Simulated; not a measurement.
# K2LiAlF6, PBE: a self-consistent calculation at fixed positions

Program: an electronic-structure code (development build), plane waves with its own PAW datasets. The cell is strained, with displaced atoms. It was generated, and needn't be a real material.

## Input

Lengths are in Å, energies in eV and positions fractional. Keys for the starting density, mixing and convergence are left out.

```yaml
crystal:
  lattice:
    - [-0.00695, 3.773564, 3.834504]
    - [3.951146, -0.031889, 3.859444]
    - [3.961959, 3.809316, -0.042702]
  atoms:
    - { symbol: K, position: [0.250676, 0.263564, 0.242206] }
    - { symbol: K, position: [0.769253, 0.751503, 0.743577] }
    - { symbol: Li, position: [0.524743, 0.496691, 0.497233] }
    - { symbol: Al, position: [0.025174, 0.999982, 0.004807] }
    - { symbol: F, position: [0.767138, 0.248663, 0.231977] }
    - { symbol: F, position: [0.214924, 0.767156, 0.24291] }
    - { symbol: F, position: [0.225843, 0.765301, 0.783988] }
    - { symbol: F, position: [0.782657, 0.228402, 0.775646] }
    - { symbol: F, position: [0.225368, 0.241307, 0.757716] }
    - { symbol: F, position: [0.768981, 0.765377, 0.227381] }
kpoints:
  mp_grid: { grid: [4, 4, 4], shift: [0.0, 0.0, 0.5] }
magnetization:
  spin_polarized: false
scf:
  occupations: { method: fermi_dirac }
  lower_state_search: "off"
hamiltonian:
  pseudopotentials: { kind: paw }
  xc: pbe
basis:
  ecutwfc: 420
```

## Result

- Free energy: -8682.5580 eV per cell, -868.2558 eV per atom (its zero depends on the PAW datasets)
- Energy extrapolated to zero smearing: -8682.5580 eV per cell
- Valence electrons: 66
- k-points at the start of the run: 32
- Spin: not polarised

Electrons near each atom are the smooth valence density's integral over a sphere (radii in Å: K 1.40, Li 1.40, Al 1.40, F 0.96). The spheres may overlap, only waves up to 11 Å⁻¹ are summed, and the values aren't ionic charges.

| Atom | Electrons |
|---|---|
| K 1 | 7.90 |
| K 2 | 7.90 |
| Li 3 | 3.15 |
| Al 4 | 5.37 |
| F 5 | 6.77 |
| F 6 | 6.83 |
| F 7 | 6.78 |
| F 8 | 6.79 |
| F 9 | 6.81 |
| F 10 | 6.77 |

Long-wave Fourier components of the smooth valence density, as its integral over the cell times exp(-iG·r), in electrons:

| h k l | d, Å | Re | Im |
|---|---|---|---|
| 0 0 1 | 4.512 | 3.68 | -0.19 |
| 0 1 0 | 4.495 | 1.69 | -0.05 |
| 1 0 0 | 4.455 | 5.87 | 0.26 |
| 1 1 1 | 4.445 | 3.70 | 0.03 |
| 0 1 1 | 3.960 | 3.26 | 1.01 |
| 1 1 0 | 3.868 | 3.19 | 0.95 |
| 1 0 1 | 3.807 | 3.55 | 0.80 |
| 1 0 -1 | 2.773 | 1.44 | -1.12 |
| 1 2 1 | 2.761 | 1.09 | -0.54 |
| 1 1 2 | 2.746 | 1.64 | 2.72 |
| 1 -1 0 | 2.743 | 1.47 | -0.74 |
| 0 1 -1 | 2.737 | 1.11 | -0.81 |
| 2 1 1 | 2.690 | 1.68 | -2.61 |
| 0 1 2 | 2.382 | -2.91 | 0.42 |

This state isn't known to be the ground state.
